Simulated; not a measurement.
# Dy2Cs2Cd2Se6, PBE: a self-consistent calculation at fixed positions

Program: an electronic-structure code (development build), plane waves with its own PAW datasets. The cell is strained, with displaced atoms. It was generated, and needn't be a real material.

## Input

Lengths are in Å, energies in eV and positions fractional. Keys for the starting density, mixing and convergence are left out.

```yaml
crystal:
  lattice:
    - [4.178847, -0.057532, 0.066526]
    - [2.196755, -7.990818, 0.051326]
    - [-0.173812, 0.025297, -10.16102]
  atoms:
    - { symbol: Dy, position: [0.963832, 0.997689, 0.997438] }
    - { symbol: Dy, position: [0.044866, 0.980432, 0.476284] }
    - { symbol: Cs, position: [0.783374, 0.530304, 0.727167] }
    - { symbol: Cs, position: [0.248463, 0.466854, 0.242899] }
    - { symbol: Cd, position: [0.449162, 0.048961, 0.768672] }
    - { symbol: Cd, position: [0.505885, 0.923761, 0.253274] }
    - { symbol: Se, position: [0.363139, 0.251746, 0.953304] }
    - { symbol: Se, position: [0.625473, 0.768547, 0.443006] }
    - { symbol: Se, position: [0.650199, 0.777724, 0.043213] }
    - { symbol: Se, position: [0.400195, 0.238429, 0.538359] }
    - { symbol: Se, position: [0.008191, 0.875318, 0.745622] }
    - { symbol: Se, position: [0.96111, 0.116478, 0.251214] }
kpoints:
  mp_grid: { grid: [5, 3, 2], shift: [0.5, 0.5, 0.0] }
magnetization:
  spin_polarized: false
scf:
  occupations: { method: fermi_dirac }
  lower_state_search: "off"
hamiltonian:
  pseudopotentials: { kind: paw }
  xc: pbe
basis:
  ecutwfc: 420
```

## Result

- Free energy: -81880.6784 eV per cell, -6823.3899 eV per atom (its zero depends on the PAW datasets)
- Energy extrapolated to zero smearing: -81879.9084 eV per cell
- Valence electrons: 194
- k-points at the start of the run: 16
- Spin: not polarised

Electrons near each atom are the smooth valence density's integral over a sphere (radii in Å: Dy 1.40, Cs 1.40, Cd 1.40, Se 1.40). The spheres may overlap, only waves up to 11 Å⁻¹ are summed, and the values aren't ionic charges.

| Atom | Electrons |
|---|---|
| Dy 1 | 18.05 |
| Dy 2 | 18.08 |
| Cs 3 | 6.71 |
| Cs 4 | 6.70 |
| Cd 5 | 18.99 |
| Cd 6 | 19.21 |
| Se 7 | 15.10 |
| Se 8 | 15.33 |
| Se 9 | 15.20 |
| Se 10 | 14.98 |
| Se 11 | 15.27 |
| Se 12 | 15.33 |

Long-wave Fourier components of the smooth valence density, as the integral over the cell of the density times exp(-iG·r), in electrons:

| h k l | d, Å | Re | Im |
|---|---|---|---|
| 0 0 1 | 10.157 | 0.92 | -4.09 |
| 0 1 0 | 7.960 | 83.5 | 5.53 |
| 0 1 -1 | 6.278 | -6.06 | 0.16 |
| 0 1 1 | 6.253 | 9.95 | -5.45 |
| 0 0 2 | 5.079 | 5.84 | 10.5 |
| 0 1 -2 | 4.289 | -5.02 | -12.6 |
| 0 1 2 | 4.273 | -4.27 | 7.31 |
| 1 1 0 | 4.066 | -22.1 | 1.90 |
| 1 0 0 | 4.013 | -10.6 | -0.58 |
| 0 2 0 | 3.980 | 11.4 | 13.8 |
| 1 1 -1 | 3.819 | 17.0 | 11.1 |
| 1 0 -1 | 3.772 | -8.39 | 4.96 |
| 1 1 1 | 3.733 | -25.9 | 3.14 |
| 0 2 -1 | 3.711 | -1.14 | -2.21 |

This state isn't known to be the ground state. Spin polarisation was switched off, and a magnetic state may lie much lower.
